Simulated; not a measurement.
# Ca2Au2Ge2H2, a composed functional: a self-consistent calculation at fixed positions

Program: an electronic-structure code (development build), plane waves with its own PAW datasets. The cell is a known structure type with other elements put in, at an estimated volume. It was generated, and needn't be a real material.

## Input

Lengths are in Å, energies in eV and positions fractional. Keys for the starting density, mixing and convergence are left out.

```yaml
crystal:
  lattice:
    - [4.140035, 0.0, 0.0]
    - [0.0, 4.140035, 0.0]
    - [0.0, 0.0, 8.029246]
  atoms:
    - { symbol: Ca, position: [0.25, 0.25, 0.1507] }
    - { symbol: Ca, position: [0.75, 0.75, 0.8493] }
    - { symbol: Au, position: [0.75, 0.25, 0.5] }
    - { symbol: Au, position: [0.25, 0.75, 0.5] }
    - { symbol: Ge, position: [0.25, 0.25, 0.6605] }
    - { symbol: Ge, position: [0.75, 0.75, 0.3395] }
    - { symbol: H, position: [0.75, 0.25, 0.0] }
    - { symbol: H, position: [0.25, 0.75, 0.0] }
kpoints:
  mp_grid: { grid: [3, 3, 1], shift: [0, 0, 0] }
magnetization:
  spin_polarized: false
scf:
  occupations: { method: cold, width: 0.0608 }
hamiltonian:
  pseudopotentials: { kind: paw }
  xc:
    exchange: pbe
    correlation: pbe
    exx: { coeff: 0.499, omega: 0.231 }
basis:
  ecutwfc: 420
```

## Result

The hybrid ran on the mesh above. Its free energy and density were then corrected to a 4×4×3 mesh, by adding the change that a PBE run showed between the two meshes.

- Free energy: -38575.3640 eV per cell, -4821.9205 eV per atom (its zero depends on the PAW datasets)
- Valence electrons: 88
- k-points at the start of the run: 3
- Spin: not polarised

Electrons near each atom are the smooth valence density's integral over a sphere (radii in Å: Ca 1.40, Au 1.40, Ge 1.40, H 0.66). The spheres may overlap, only waves up to 11 Å⁻¹ are summed, and the values aren't ionic charges.

| Atom | Electrons |
|---|---|
| Ca 1 | 8.31 |
| Ca 2 | 8.31 |
| Au 3 | 18.31 |
| Au 4 | 18.31 |
| Ge 5 | 13.29 |
| Ge 6 | 13.29 |
| H 7 | 0.65 |
| H 8 | 0.65 |

Long-wave Fourier components of the smooth valence density, as its integral over the cell times exp(-iG·r), in electrons:

| h k l | d, Å | Re | Im |
|---|---|---|---|
| 0 0 1 | 8.029 | -36.9 | 0.00 |
| 0 0 2 | 4.015 | 16.4 | 0.00 |
| 0 1 1 | 3.680 | 7.67 | 0.00 |
| 0 1 -1 | 3.680 | -7.67 | 0.00 |
| 1 0 1 | 3.680 | 7.67 | 0.00 |
| 1 0 -1 | 3.680 | -7.67 | 0.00 |
| 1 1 0 | 2.927 | -5.39 | 0.00 |
| 1 -1 0 | 2.927 | 5.39 | 0.00 |
| 0 1 2 | 2.882 | -27.1 | 0.00 |
| 0 1 -2 | 2.882 | 27.1 | 0.00 |
| 1 0 2 | 2.882 | -27.1 | 0.00 |
| 1 0 -2 | 2.882 | 27.1 | 0.00 |
| 1 1 1 | 2.750 | -16.4 | 0.00 |
| 1 1 -1 | 2.750 | -16.4 | 0.00 |

This state isn't known to be the ground state.
